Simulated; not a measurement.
# Ni3Mn4P4, PBE +U: a self-consistent calculation at fixed positions

Program: an electronic-structure code (development build), plane waves with its own PAW datasets. The cell is a crystal's, with a point defect. It was generated, and needn't be a real material.

## Input

Lengths are in Å, energies in eV and positions fractional. Keys for the starting density, mixing and convergence are left out.

```yaml
crystal:
  lattice:
    - [5.825541, 0.024553, 0.016417]
    - [0.014377, 3.421886, 0.006782]
    - [0.018502, 0.013052, 6.625864]
  symmetry: { detect: false, time_reversal: true }
  atoms:
    - { symbol: Ni, position: [0.402133, 0.792471, 0.936724], spin: 2.0 }
    - { symbol: Ni, position: [0.622052, 0.271479, 0.038295], spin: 2.0 }
    - { symbol: Ni, position: [0.878146, 0.827526, 0.56195], spin: 2.0 }
    - { symbol: Mn, position: [0.021344, 0.330459, 0.846128], spin: 4.5 }
    - { symbol: Mn, position: [0.436697, 0.709883, 0.350125], spin: 4.5 }
    - { symbol: Mn, position: [0.567593, 0.305683, 0.7063], spin: 4.5 }
    - { symbol: Mn, position: [0.905791, 0.738949, 0.166945], spin: 4.5 }
    - { symbol: P, position: [0.754636, 0.184602, 0.376842] }
    - { symbol: P, position: [0.758044, 0.842139, 0.898649] }
    - { symbol: P, position: [0.256631, 0.274884, 0.111168] }
    - { symbol: P, position: [0.210516, 0.77044, 0.608349] }
kpoints:
  mp_grid: { grid: [3, 5, 3], shift: [0.0, 0.0, 0.0] }
magnetization:
  spin_polarized: true
scf:
  occupations: { method: tetrahedron }
  lower_state_search: standard
hamiltonian:
  pseudopotentials: { kind: paw }
  xc: pbe
  hubbard:
    projectors: all-electron-ortho-atomic
    sites:
      - { species: Mn, l: d, u_eff: 6.14 }
      - { species: Ni, l: d, u_eff: 4.31 }
basis:
  ecutwfc: 420
```

## Result

- Free energy: -36118.5166 eV per cell, -3283.5015 eV per atom (its zero depends on the PAW datasets)
- Valence electrons: 134
- k-points at the start of the run: 23
- Spin: collinear
- Total spin moment of the cell: about -0.3 μB

Electrons near each atom are the smooth valence density's integral over a sphere (radii in Å: Ni 1.38, Mn 1.40, P 1.39). The spheres may overlap, only waves up to 11 Å⁻¹ are summed, and the values aren't ionic charges. The spin moments are the program's own, from other spheres that don't overlap.

| Atom | Electrons | Spin moment, μB |
|---|---|---|
| Ni 1 | 18.79 | -0.12 |
| Ni 2 | 19.24 | -0.08 |
| Ni 3 | 18.88 | 0.00 |
| Mn 4 | 14.84 | 3.68 |
| Mn 5 | 14.52 | 3.82 |
| Mn 6 | 14.71 | -3.93 |
| Mn 7 | 15.02 | -3.35 |
| P 8 | 5.72 | 0.03 |
| P 9 | 6.60 | 0.02 |
| P 10 | 5.23 | -0.09 |
| P 11 | 5.28 | -0.08 |

Long-wave Fourier components of the smooth valence density, as its integral over the cell times exp(-iG·r), in electrons:

| h k l | d, Å | Re | Im |
|---|---|---|---|
| 0 0 1 | 6.626 | 19.5 | 9.95 |
| 1 0 0 | 5.825 | -12.5 | 19.5 |
| 1 0 1 | 4.387 | -11.3 | -1.44 |
| 1 0 -1 | 4.363 | -12.9 | -5.73 |
| 0 1 0 | 3.422 | -1.93 | 13.9 |
| 0 0 2 | 3.313 | 12.5 | -0.90 |
| 0 1 1 | 3.045 | 11.3 | -16.0 |
| 0 1 -1 | 3.035 | -21.9 | -15.7 |
| 1 1 0 | 2.961 | 12.7 | 10.1 |
| 1 -1 0 | 2.940 | -6.39 | -4.68 |
| 2 0 0 | 2.913 | 26.4 | 18.7 |
| 1 0 2 | 2.887 | 15.7 | -7.66 |
| 1 0 -2 | 2.873 | -28.3 | 17.0 |
| 1 1 1 | 2.710 | 3.67 | -12.2 |

This state isn't known to be the ground state.
